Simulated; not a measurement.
# O5NdKCo2, a composed functional: a self-consistent calculation at fixed positions

Program: an electronic-structure code (development build), plane waves with its own PAW datasets. The cell is a known structure type with other elements put in, then strained and with its atoms displaced. It was generated, and needn't be a real material.

## Input

Lengths are in Å, energies in eV and positions fractional. Keys for the starting density, mixing and convergence are left out.

```yaml
crystal:
  lattice:
    - [3.937299, -0.018074, 0.01643]
    - [-0.017935, 3.86854, 0.043274]
    - [0.031246, 0.082936, 7.686803]
  atoms:
    - { symbol: O, position: [0.946226, 0.012186, 0.512381] }
    - { symbol: O, position: [0.509169, 0.966324, 0.210526] }
    - { symbol: O, position: [0.473574, 0.021993, 0.802951] }
    - { symbol: O, position: [0.010745, 0.461726, 0.178185] }
    - { symbol: O, position: [0.988317, 0.536114, 0.820189] }
    - { symbol: Nd, position: [0.542788, 0.546834, 0.985793] }
    - { symbol: K, position: [0.485839, 0.534112, 0.487767] }
    - { symbol: Co, position: [0.026491, 0.012162, 0.229822] }
    - { symbol: Co, position: [0.013698, 0.968015, 0.759629] }
kpoints:
  mp_grid: { grid: [5, 5, 3], shift: [0.0, 0.0, 0.0] }
magnetization:
  spin_polarized: false
scf:
  occupations: { method: gaussian, width: 0.1892 }
  lower_state_search: "off"
hamiltonian:
  pseudopotentials: { kind: paw }
  xc: { exchange: { rpbe: 0.77, slater: 0.23 }, correlation: pbe }
basis:
  ecutwfc: 420
```

## Result

- Free energy: -21844.7473 eV per cell, -2427.1941 eV per atom (its zero depends on the PAW datasets)
- Energy extrapolated to zero smearing: -21844.5612 eV per cell
- Valence electrons: 87
- k-points at the start of the run: 38
- Spin: not polarised

Electrons near each atom are the smooth valence density's integral over a sphere (radii in Å: O 0.95, Nd 1.40, K 1.40, Co 1.39). The spheres may overlap, only waves up to 11 Å⁻¹ are summed, and the values aren't ionic charges.

| Atom | Electrons |
|---|---|
| O 1 | 5.50 |
| O 2 | 5.60 |
| O 3 | 5.64 |
| O 4 | 5.65 |
| O 5 | 5.73 |
| Nd 6 | 11.64 |
| K 7 | 7.88 |
| Co 8 | 17.08 |
| Co 9 | 17.49 |

Long-wave Fourier components of the smooth valence density, as its integral over the cell times exp(-iG·r), in electrons:

| h k l | d, Å | Re | Im |
|---|---|---|---|
| 0 0 1 | 7.685 | 9.51 | 0.86 |
| 1 0 0 | 3.937 | 18.0 | -0.56 |
| 0 1 0 | 3.868 | 18.4 | 5.42 |
| 0 0 2 | 3.843 | -22.3 | 0.50 |
| 1 0 1 | 3.516 | -3.44 | 0.99 |
| 1 0 -1 | 3.492 | -1.42 | -0.12 |
| 0 1 1 | 3.486 | -9.65 | 1.36 |
| 0 1 -1 | 3.425 | -1.26 | 1.49 |
| 1 -1 0 | 2.772 | 21.4 | -1.36 |
| 1 0 2 | 2.761 | -28.0 | 1.28 |
| 0 1 2 | 2.756 | -32.4 | -2.72 |
| 1 1 0 | 2.746 | 20.2 | -4.97 |
| 1 0 -2 | 2.739 | -27.2 | 10.2 |
| 0 1 -2 | 2.696 | -28.4 | 3.69 |

This state isn't known to be the ground state.
